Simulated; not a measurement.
# Al2Si2Na2, r2SCAN: a self-consistent calculation at fixed positions

Program: an electronic-structure code (development build), plane waves with its own PAW datasets. The cell matches entry 7221265 of the Crystallography Open Database, at 1.040 times its volume per atom.

## Input

Lengths are in Å, energies in eV and positions fractional. Keys for the starting density, mixing and convergence are left out.

```yaml
crystal:
  lattice:
    - [4.189749, 0.0, 0.0]
    - [0.0, 4.189749, 0.0]
    - [0.0, 0.0, 7.476701]
  atoms:
    - { symbol: Al, position: [0.75, 0.25, 0.0] }
    - { symbol: Al, position: [0.25, 0.75, 0.0] }
    - { symbol: Si, position: [0.25, 0.25, 0.223] }
    - { symbol: Si, position: [0.75, 0.75, 0.777] }
    - { symbol: Na, position: [0.25, 0.25, 0.622] }
    - { symbol: Na, position: [0.75, 0.75, 0.378] }
kpoints:
  mp_grid: { grid: [4, 4, 3], shift: [0.5, 0.5, 0.5] }
magnetization:
  spin_polarized: false
scf:
  occupations: { method: fermi_dirac, width: 0.0493 }
  lower_state_search: "off"
hamiltonian:
  pseudopotentials: { kind: paw }
  xc: r2scan
basis:
  ecutwfc: 500
```

## Result

- Free energy: -5336.9374 eV per cell, -889.4896 eV per atom (its zero depends on the PAW datasets)
- Energy extrapolated to zero smearing: -5336.9374 eV per cell
- Valence electrons: 32
- k-points at the start of the run: 6
- Spin: not polarised

Electrons near each atom are the smooth valence density's integral over a sphere (radii in Å: Al 1.40, Si 1.40, Na 1.40). The spheres may overlap, only waves up to 11 Å⁻¹ are summed, and the values aren't ionic charges.

| Atom | Electrons |
|---|---|
| Al 1 | 1.98 |
| Al 2 | 1.98 |
| Si 3 | 3.22 |
| Si 4 | 3.22 |
| Na 5 | 8.25 |
| Na 6 | 8.25 |

Long-wave Fourier components of the smooth valence density, as its integral over the cell times exp(-iG·r), in electrons:

| h k l | d, Å | Re | Im |
|---|---|---|---|
| 0 0 1 | 7.477 | -6.31 | 0.00 |
| 0 0 2 | 3.738 | -1.03 | 0.00 |
| 0 1 1 | 3.655 | 6.39 | 0.00 |
| 0 1 -1 | 3.655 | -6.39 | 0.00 |
| 1 0 1 | 3.655 | 6.39 | 0.00 |
| 1 0 -1 | 3.655 | -6.39 | 0.00 |
| 1 1 0 | 2.963 | -14.4 | 0.00 |
| 1 -1 0 | 2.963 | 14.4 | 0.00 |
| 0 1 2 | 2.789 | -13.5 | 0.00 |
| 0 1 -2 | 2.789 | 13.5 | 0.00 |
| 1 0 2 | 2.789 | -13.5 | 0.00 |
| 1 0 -2 | 2.789 | 13.5 | 0.00 |
| 1 1 1 | 2.754 | 9.58 | 0.00 |
| 1 1 -1 | 2.754 | 9.58 | 0.00 |

This state isn't known to be the ground state.
